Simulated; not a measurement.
# NbO6LaBa2, r2SCAN +U: a self-consistent calculation at fixed positions

Program: an electronic-structure code (development build), plane waves with its own PAW datasets. The cell is a known structure type with other elements put in, then strained and with its atoms displaced. It was generated, and needn't be a real material.

## Input

Lengths are in Å, energies in eV and positions fractional. Keys for the starting density, mixing and convergence are left out.

```yaml
crystal:
  lattice:
    - [0.000311, 5.958832, -0.006166]
    - [5.965653, 0.000311, -0.004985]
    - [2.986522, 2.98395, -4.240026]
  atoms:
    - { symbol: Nb, position: [0.476499, 0.493086, 0.003276], spin: 1.0 }
    - { symbol: O, position: [0.27101, 0.24618, 0.461884] }
    - { symbol: O, position: [0.739217, 0.7516, 0.513127] }
    - { symbol: La, position: [0.996513, 0.010211, 0.997951] }
    - { symbol: O, position: [0.305728, 0.248087, 0.990358] }
    - { symbol: O, position: [0.244456, 0.707658, 0.980527] }
    - { symbol: O, position: [0.69188, 0.762276, 0.990691] }
    - { symbol: O, position: [0.763515, 0.283619, 0.993238] }
    - { symbol: Ba, position: [0.748239, 0.251349, 0.501196] }
    - { symbol: Ba, position: [0.245991, 0.751475, 0.503087] }
kpoints:
  mp_grid: { grid: [4, 4, 4], shift: [0.0, 0.0, 0.5] }
magnetization:
  spin_polarized: true
scf:
  occupations: { method: fermi_dirac, width: 0.0536 }
hamiltonian:
  pseudopotentials: { kind: paw }
  xc: r2scan
  hubbard:
    sites: [{ species: Nb, l: d, u_eff: 3.68 }]
    projectors: all-electron-ortho-atomic
basis:
  ecutwfc: 500
```

## Result

- Free energy: -26181.0206 eV per cell, -2618.1021 eV per atom (its zero depends on the PAW datasets)
- Energy extrapolated to zero smearing: -26181.0206 eV per cell
- Valence electrons: 80
- k-points at the start of the run: 32
- Spin: collinear, with every site's spin moment under 0.01 μB

Electrons near each atom are the smooth valence density's integral over a sphere (radii in Å: Nb 1.40, O 0.95, La 1.40, Ba 1.40). The spheres may overlap, only waves up to 11 Å⁻¹ are summed, and the values aren't ionic charges.

| Atom | Electrons |
|---|---|
| Nb 1 | 12.23 |
| O 2 | 5.80 |
| O 3 | 5.77 |
| La 4 | 8.67 |
| O 5 | 5.87 |
| O 6 | 5.82 |
| O 7 | 5.76 |
| O 8 | 5.78 |
| Ba 9 | 7.36 |
| Ba 10 | 7.37 |

Eigenvalues of the Hubbard occupation matrices (spin up; spin down):

- Nb 1 4d: 0.25 0.26 0.27 0.36 0.37; 0.25 0.26 0.27 0.36 0.37

Long-wave Fourier components of the smooth valence density, as the integral over the cell of the density times exp(-iG·r), in electrons:

| h k l | d, Å | Re | Im |
|---|---|---|---|
| 0 1 1 | 4.881 | -6.90 | -1.08 |
| 1 0 1 | 4.878 | -5.69 | -1.10 |
| 0 1 0 | 4.873 | -4.24 | -0.90 |
| 1 0 0 | 4.869 | -6.46 | -1.13 |
| 0 0 1 | 4.234 | 15.0 | 0.74 |
| 1 1 1 | 4.216 | 14.5 | 2.41 |
| 1 -1 0 | 4.216 | 14.0 | 1.71 |
| 1 1 2 | 2.992 | 8.24 | 0.21 |
| 1 -1 1 | 2.988 | 7.54 | 1.27 |
| 1 -1 -1 | 2.987 | 8.15 | 3.50 |
| 1 1 0 | 2.984 | 8.16 | 1.60 |
| 0 2 1 | 2.983 | 9.29 | -0.46 |
| 2 0 1 | 2.979 | 10.3 | 1.49 |
| 0 1 2 | 2.553 | -1.82 | -0.12 |

This state isn't known to be the ground state.
